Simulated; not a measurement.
# YPt, r2SCAN: a self-consistent calculation at fixed positions

Program: an electronic-structure code (development build), plane waves with its own PAW datasets. The cell is a known structure type with other elements put in, at an estimated volume. It was generated, and needn't be a real material.

## Input

Lengths are in Å, energies in eV and positions fractional. Keys for the starting density, mixing and convergence are left out.

```yaml
crystal:
  lattice:
    - [0.0, 2.753089, 2.753089]
    - [2.753089, 0.0, 2.753089]
    - [2.753089, 2.753089, 0.0]
  atoms:
    - { symbol: "Y", position: [0.0, 0.0, 0.0] }
    - { symbol: Pt, position: [0.5, 0.5, 0.5] }
kpoints:
  mp_grid: { grid: [6, 6, 6], shift: [0.0, 0.0, 0.0] }
magnetization:
  spin_polarized: false
scf:
  occupations: { method: gaussian, width: 0.0929 }
  lower_state_search: "off"
hamiltonian:
  pseudopotentials: { kind: paw }
  xc: r2scan
basis:
  ecutwfc: 500
```

## Result

- Free energy: -16398.6398 eV per cell, -8199.3199 eV per atom (its zero depends on the PAW datasets)
- Energy extrapolated to zero smearing: -16398.6353 eV per cell
- Valence electrons: 29
- k-points at the start of the run: 16
- Spin: not polarised

Electrons near each atom are the smooth valence density's integral over a sphere (radii in Å: Y 1.40, Pt 1.40). The spheres may overlap, only waves up to 11 Å⁻¹ are summed, and the values aren't ionic charges.

| Atom | Electrons |
|---|---|
| Y 1 | 9.11 |
| Pt 2 | 17.28 |

Long-wave Fourier components of the smooth valence density, as its integral over the cell times exp(-iG·r), in electrons:

| h k l | d, Å | Re | Im |
|---|---|---|---|
| 0 0 1 | 3.179 | -5.92 | 0.00 |
| 0 1 0 | 3.179 | -5.92 | 0.00 |
| 1 0 0 | 3.179 | -5.92 | 0.00 |
| 1 1 1 | 3.179 | -5.92 | 0.00 |
| 0 1 1 | 2.753 | 14.7 | 0.00 |
| 1 0 1 | 2.753 | 14.7 | 0.00 |
| 1 1 0 | 2.753 | 14.7 | 0.00 |
| 0 1 -1 | 1.947 | 8.76 | 0.00 |
| 1 0 -1 | 1.947 | 8.76 | 0.00 |
| 1 1 2 | 1.947 | 8.76 | 0.00 |
| 1 -1 0 | 1.947 | 8.76 | 0.00 |
| 1 2 1 | 1.947 | 8.76 | 0.00 |
| 2 1 1 | 1.947 | 8.76 | 0.00 |
| 0 1 2 | 1.660 | -2.52 | 0.00 |

This state isn't known to be the ground state.
